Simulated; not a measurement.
# Mo4S8Al, r2SCAN: a self-consistent calculation at fixed positions

Program: an electronic-structure code (development build), plane waves with its own PAW datasets. The cell is a crystal's, with a point defect. It was generated, and needn't be a real material.

## Input

Lengths are in Å, energies in eV and positions fractional. Keys for the starting density, mixing and convergence are left out.

```yaml
crystal:
  lattice:
    - [6.783161, -0.008513, -0.002213]
    - [3.345759, 5.886091, -0.005572]
    - [3.348896, 1.940118, 5.543126]
  atoms:
    - { symbol: Mo, position: [0.391058, 0.407147, 0.405317] }
    - { symbol: Mo, position: [0.637133, 0.636016, 0.641011] }
    - { symbol: S, position: [0.640311, 0.637828, 0.101198] }
    - { symbol: S, position: [0.100035, 0.632821, 0.642459] }
    - { symbol: S, position: [0.634053, 0.100395, 0.646669] }
    - { symbol: Al, position: [0.996252, 0.998107, 0.993822] }
    - { symbol: S, position: [0.144065, 0.137841, 0.603035] }
    - { symbol: S, position: [0.61476, 0.143314, 0.142367] }
    - { symbol: S, position: [0.143415, 0.61194, 0.142735] }
    - { symbol: S, position: [0.132275, 0.130417, 0.141303] }
    - { symbol: S, position: [0.407545, 0.397376, 0.815961] }
    - { symbol: Mo, position: [0.811316, 0.402315, 0.397165] }
    - { symbol: Mo, position: [0.401554, 0.817814, 0.388492] }
kpoints:
  mp_grid: { grid: [3, 3, 3], shift: [0.0, 0.0, 0.5] }
magnetization:
  spin_polarized: false
scf:
  occupations: { method: methfessel_paxton, width: 0.189 }
  lower_state_search: "off"
hamiltonian:
  pseudopotentials: { kind: paw }
  xc: r2scan
basis:
  ecutwfc: 500
```

## Result

- Free energy: -27661.3901 eV per cell, -2127.7992 eV per atom (its zero depends on the PAW datasets)
- Energy extrapolated to zero smearing: -27661.3872 eV per cell
- Valence electrons: 107
- k-points at the start of the run: 14
- Spin: not polarised

Electrons near each atom are the smooth valence density's integral over a sphere (radii in Å: Mo 1.40, S 1.32, Al 1.40). The spheres may overlap, only waves up to 11 Å⁻¹ are summed, and the values aren't ionic charges.

| Atom | Electrons |
|---|---|
| Mo 1 | 13.06 |
| Mo 2 | 13.00 |
| S 3 | 5.72 |
| S 4 | 5.57 |
| S 5 | 5.54 |
| Al 6 | 2.81 |
| S 7 | 5.58 |
| S 8 | 5.53 |
| S 9 | 5.54 |
| S 10 | 5.51 |
| S 11 | 5.52 |
| Mo 12 | 13.08 |
| Mo 13 | 13.05 |

Long-wave Fourier components of the smooth valence density, as the integral over the cell of the density times exp(-iG·r), in electrons:

| h k l | d, Å | Re | Im |
|---|---|---|---|
| 1 0 0 | 5.566 | -20.4 | -0.47 |
| 0 1 0 | 5.560 | -20.5 | 0.06 |
| 0 0 1 | 5.546 | -28.1 | -11.3 |
| 1 1 1 | 5.512 | -9.23 | 9.07 |
| 1 0 1 | 4.807 | 6.34 | 0.06 |
| 1 1 0 | 4.803 | 6.79 | -13.1 |
| 0 1 1 | 4.798 | 8.50 | -0.48 |
| 1 -1 0 | 3.412 | 3.55 | 0.16 |
| 0 1 -1 | 3.404 | 13.5 | -2.22 |
| 1 0 -1 | 3.404 | 13.9 | -2.06 |
| 2 1 1 | 3.391 | -7.76 | 0.74 |
| 1 2 1 | 3.385 | -7.32 | 1.78 |
| 1 1 2 | 3.380 | 3.10 | 4.58 |
| 1 -1 1 | 2.907 | 2.38 | 9.62 |

This state isn't known to be the ground state.
